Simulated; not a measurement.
# Ta2Rb4S8Cu2, PBE: a self-consistent calculation at fixed positions

Program: an electronic-structure code (development build), plane waves with its own PAW datasets. The cell is a slab in vacuum. It was generated, and needn't be a real material.

## Input

Lengths are in Å, energies in eV and positions fractional. Keys for the starting density, mixing and convergence are left out.

```yaml
crystal:
  lattice:
    - [7.51295, 0.0, 0.0]
    - [-3.195416, 14.346543, 0.0]
    - [0.0, 0.0, 15.181886]
  atoms:
    - { symbol: Ta, position: [0.175671, 0.819716, 0.105918] }
    - { symbol: Ta, position: [0.615063, 0.363702, 0.175223] }
    - { symbol: Rb, position: [0.094221, 0.262063, 0.231649] }
    - { symbol: Rb, position: [0.071518, 0.564049, 0.251327] }
    - { symbol: Rb, position: [0.71748, 0.92616, 0.04862] }
    - { symbol: Rb, position: [0.727607, 0.622889, 0.023739] }
    - { symbol: S, position: [0.364371, 0.713163, 0.112462] }
    - { symbol: S, position: [0.918244, 0.763578, 0.191239] }
    - { symbol: S, position: [0.867197, 0.017194, 0.245037] }
    - { symbol: S, position: [0.337322, 0.961666, 0.152633] }
    - { symbol: S, position: [0.4262, 0.474412, 0.159952] }
    - { symbol: S, position: [0.880321, 0.422156, 0.092974] }
    - { symbol: S, position: [0.918467, 0.163223, 0.030828] }
    - { symbol: S, position: [0.47466, 0.225104, 0.126595] }
    - { symbol: Cu, position: [0.07699, 0.912045, 0.241001], spin: 1.0 }
    - { symbol: Cu, position: [0.73351, 0.27344, 0.037595], spin: -1.0 }
kpoints:
  mp_grid: { grid: [3, 2, 1], shift: [0.0, 0.0, 0.0] }
magnetization:
  spin_polarized: true
scf:
  occupations: { method: fermi_dirac, width: 0.0149 }
hamiltonian:
  pseudopotentials: { kind: paw }
  xc: pbe
basis:
  ecutwfc: 420
```

## Result

- Free energy: -53406.5393 eV per cell, -3337.9087 eV per atom (its zero depends on the PAW datasets)
- Energy extrapolated to zero smearing: -53406.5393 eV per cell
- Valence electrons: 148
- k-points at the start of the run: 4
- Spin: collinear
- Total spin moment of the cell: about 0.0 μB

Electrons near each atom are the smooth valence density's integral over a sphere (radii in Å: Ta 1.40, Rb 1.40, S 1.32, Cu 1.40). The spheres may overlap, only waves up to 11 Å⁻¹ are summed, and the values aren't ionic charges. The spin moments are the program's own, from other spheres that don't overlap.

| Atom | Electrons | Spin moment, μB |
|---|---|---|
| Ta 1 | 11.27 | -0.30 |
| Ta 2 | 11.27 | 0.29 |
| Rb 3 | 7.43 | 0.01 |
| Rb 4 | 7.44 | 0.01 |
| Rb 5 | 7.43 | -0.01 |
| Rb 6 | 7.43 | -0.01 |
| S 7 | 5.29 | 0.02 |
| S 8 | 5.36 | 0.02 |
| S 9 | 5.01 | 0.48 |
| S 10 | 5.34 | 0.03 |
| S 11 | 5.25 | -0.02 |
| S 12 | 5.35 | -0.02 |
| S 13 | 5.03 | -0.44 |
| S 14 | 5.42 | -0.03 |
| Cu 15 | 18.43 | 0.09 |
| Cu 16 | 18.45 | -0.11 |

Long-wave Fourier components of the smooth valence density, as its integral over the cell times exp(-iG·r), in electrons:

| h k l | d, Å | Re | Im |
|---|---|---|---|
| 0 0 1 | 15.182 | 80.6 | -96.6 |
| 0 1 0 | 14.347 | 7.26 | -4.55 |
| 0 1 1 | 10.427 | 2.03 | -17.1 |
| 0 1 -1 | 10.427 | -4.88 | -1.25 |
| 0 0 2 | 7.591 | -13.1 | -70.8 |
| 1 0 0 | 7.333 | 21.5 | 15.3 |
| 1 -1 0 | 7.194 | -11.7 | -29.4 |
| 0 2 0 | 7.173 | -14.9 | 34.7 |
| 0 1 2 | 6.710 | -11.3 | -11.8 |
| 0 1 -2 | 6.710 | -6.59 | -15.3 |
| 1 0 1 | 6.603 | -10.7 | 3.22 |
| 1 0 -1 | 6.603 | 4.29 | 46.1 |
| 1 -1 1 | 6.501 | -43.5 | -13.6 |
| 1 -1 -1 | 6.501 | 6.99 | -11.8 |

This state isn't known to be the ground state.
